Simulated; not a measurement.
# O2Cd2Br6, r2SCAN: a self-consistent calculation at fixed positions

Program: an electronic-structure code (development build), plane waves with its own PAW datasets. The cell is a known structure type with other elements put in, at an estimated volume, with no exact symmetry. It was generated, and needn't be a real material.

## Input

Lengths are in Å, energies in eV and positions fractional. Keys for the starting density, mixing and convergence are left out.

```yaml
crystal:
  lattice:
    - [-0.08317153, 3.91228022, -0.04790602]
    - [8.28951123, -2.1378123, 0.04439498]
    - [3.63463982, 0.02528299, -8.47786743]
  atoms:
    - { symbol: O, position: [0.761021, 0.473686, 0.573524] }
    - { symbol: O, position: [0.176802, 0.538219, 0.420677] }
    - { symbol: Cd, position: [0.205198, 0.381641, 0.697978] }
    - { symbol: Cd, position: [0.726644, 0.613549, 0.276808] }
    - { symbol: Br, position: [0.44271, 0.641473, 0.724607] }
    - { symbol: Br, position: [0.629852, 0.349967, 0.230385] }
    - { symbol: Br, position: [0.619597, 0.224259, 0.934028] }
    - { symbol: Br, position: [0.38596, 0.785384, 0.05577] }
    - { symbol: Br, position: [0.017968, 0.066557, 0.650196] }
    - { symbol: Br, position: [0.967004, 0.906557, 0.360047] }
kpoints:
  mp_grid: { grid: [5, 3, 2], shift: [0.0, 0.5, 0.5] }
magnetization:
  spin_polarized: false
scf:
  occupations: { method: fermi_dirac }
  lower_state_search: "off"
hamiltonian:
  pseudopotentials: { kind: paw }
  xc: r2scan
basis:
  ecutwfc: 500
```

## Result

- Free energy: -34424.3494 eV per cell, -3442.4349 eV per atom (its zero depends on the PAW datasets)
- Energy extrapolated to zero smearing: -34424.0678 eV per cell
- Valence electrons: 94
- k-points at the start of the run: 15
- Spin: not polarised

Electrons near each atom are the smooth valence density's integral over a sphere (radii in Å: O 0.95, Cd 1.40, Br 1.40). The spheres may overlap, only waves up to 11 Å⁻¹ are summed, and the values aren't ionic charges.

| Atom | Electrons |
|---|---|
| O 1 | 5.37 |
| O 2 | 5.37 |
| Cd 3 | 18.84 |
| Cd 4 | 18.72 |
| Br 5 | 6.06 |
| Br 6 | 5.99 |
| Br 7 | 5.91 |
| Br 8 | 5.95 |
| Br 9 | 5.85 |
| Br 10 | 5.82 |

Long-wave Fourier components of the smooth valence density, as its integral over the cell times exp(-iG·r), in electrons:

| h k l | d, Å | Re | Im |
|---|---|---|---|
| 0 0 1 | 8.485 | -15.8 | -0.34 |
| 0 1 0 | 7.582 | -33.2 | 0.63 |
| 0 1 1 | 7.237 | 36.6 | 1.02 |
| 0 1 -1 | 4.796 | -10.1 | -1.27 |
| 0 1 2 | 4.537 | 10.3 | 3.92 |
| 0 0 2 | 4.242 | -26.2 | -6.14 |
| 0 2 1 | 4.114 | -36.1 | -0.57 |
| 1 -1 0 | 3.831 | 15.7 | 2.22 |
| 0 2 0 | 3.791 | 7.28 | 0.46 |
| 1 0 0 | 3.740 | 0.09 | 2.82 |
| 0 2 2 | 3.619 | 10.3 | 1.48 |
| 1 -1 -1 | 3.594 | 15.4 | -0.55 |
| 1 0 1 | 3.586 | 14.3 | 6.29 |
| 1 -1 1 | 3.397 | -34.0 | -4.31 |

This state isn't known to be the ground state.
